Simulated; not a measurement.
# Ni2Cl2O2, r2SCAN with spin-orbit coupling: a self-consistent calculation at fixed positions

Program: an electronic-structure code (development build), plane waves with its own PAW datasets. The cell is a known structure type with other elements put in, at an estimated volume. It was generated, and needn't be a real material.

## Input

Lengths are in Å, energies in eV and positions fractional. Keys for the starting density, mixing and convergence are left out.

```yaml
crystal:
  lattice:
    - [3.676173, 0.0, 0.0]
    - [0.0, 3.278486, 0.0]
    - [0.0, 0.0, 7.78883]
  atoms:
    - { symbol: Ni, position: [0.0, 0.5, 0.122], spin: 2, spin_axis: [1.0, 0.0, 0.0] }
    - { symbol: Ni, position: [0.5, 0.0, 0.878], spin: 2, spin_axis: [1.0, 0.0, 0.0] }
    - { symbol: Cl, position: [0.0, 0.0, 0.32] }
    - { symbol: Cl, position: [0.5, 0.5, 0.68] }
    - { symbol: O, position: [0.0, 0.0, 0.935] }
    - { symbol: O, position: [0.5, 0.5, 0.065] }
kpoints:
  mp_grid: { grid: [5, 6, 3], shift: [0.5, 0.5, 0.5] }
magnetization:
  noncollinear: true
  spin_orbit: true
scf:
  occupations: { method: methfessel_paxton, width: 0.2269 }
hamiltonian:
  pseudopotentials: { kind: paw_fr }
  xc: r2scan
basis:
  ecutwfc: 500
```

## Result

- Free energy: -14990.8471 eV per cell, -2498.4745 eV per atom (its zero depends on the PAW datasets)
- Energy extrapolated to zero smearing: -14990.8473 eV per cell
- Valence electrons: 62
- k-points at the start of the run: 18
- Spin: spinor wavefunctions
- Total spin moment of the cell: about (2.0, 0.0, 0.0) μB

Electrons near each atom are the smooth valence density's integral over a sphere (radii in Å: Ni 1.38, Cl 1.28, O 0.95). The spheres may overlap, only waves up to 11 Å⁻¹ are summed, and the values aren't ionic charges. The spin moments are the program's own, under a smooth weight round each atom that overlaps its neighbours', so an atom can show some of a neighbour's spin and they needn't add up to the total.

| Atom | Electrons | Spin moment (x, y, z), μB |
|---|---|---|
| Ni 1 | 17.97 | 0.96, 0.00, 0.00 |
| Ni 2 | 17.97 | 0.96, 0.00, 0.00 |
| Cl 3 | 6.23 | 0.08, 0.00, 0.00 |
| Cl 4 | 6.23 | 0.08, 0.00, 0.00 |
| O 5 | 5.63 | 0.04, 0.00, 0.00 |
| O 6 | 5.63 | 0.04, 0.00, 0.00 |

Long-wave Fourier components of the smooth valence density, as its integral over the cell times exp(-iG·r), in electrons:

| h k l | d, Å | Re | Im |
|---|---|---|---|
| 0 0 1 | 7.789 | 29.7 | 0.00 |
| 0 0 2 | 3.894 | 1.99 | 0.00 |
| 1 0 1 | 3.325 | 0.00 | -22.8 |
| 1 0 -1 | 3.325 | 0.00 | 22.8 |
| 0 1 1 | 3.022 | 0.00 | 15.7 |
| 0 1 -1 | 3.022 | 0.00 | -15.7 |
| 1 0 2 | 2.673 | 0.00 | -15.0 |
| 1 0 -2 | 2.673 | 0.00 | 15.0 |
| 0 0 3 | 2.596 | -8.62 | 0.00 |
| 0 1 2 | 2.508 | 0.00 | 34.0 |
| 0 1 -2 | 2.508 | 0.00 | -34.0 |
| 1 1 0 | 2.447 | -11.7 | 0.00 |
| 1 -1 0 | 2.447 | -11.7 | 0.00 |
| 1 1 1 | 2.334 | -12.0 | 0.00 |

This state isn't known to be the ground state.
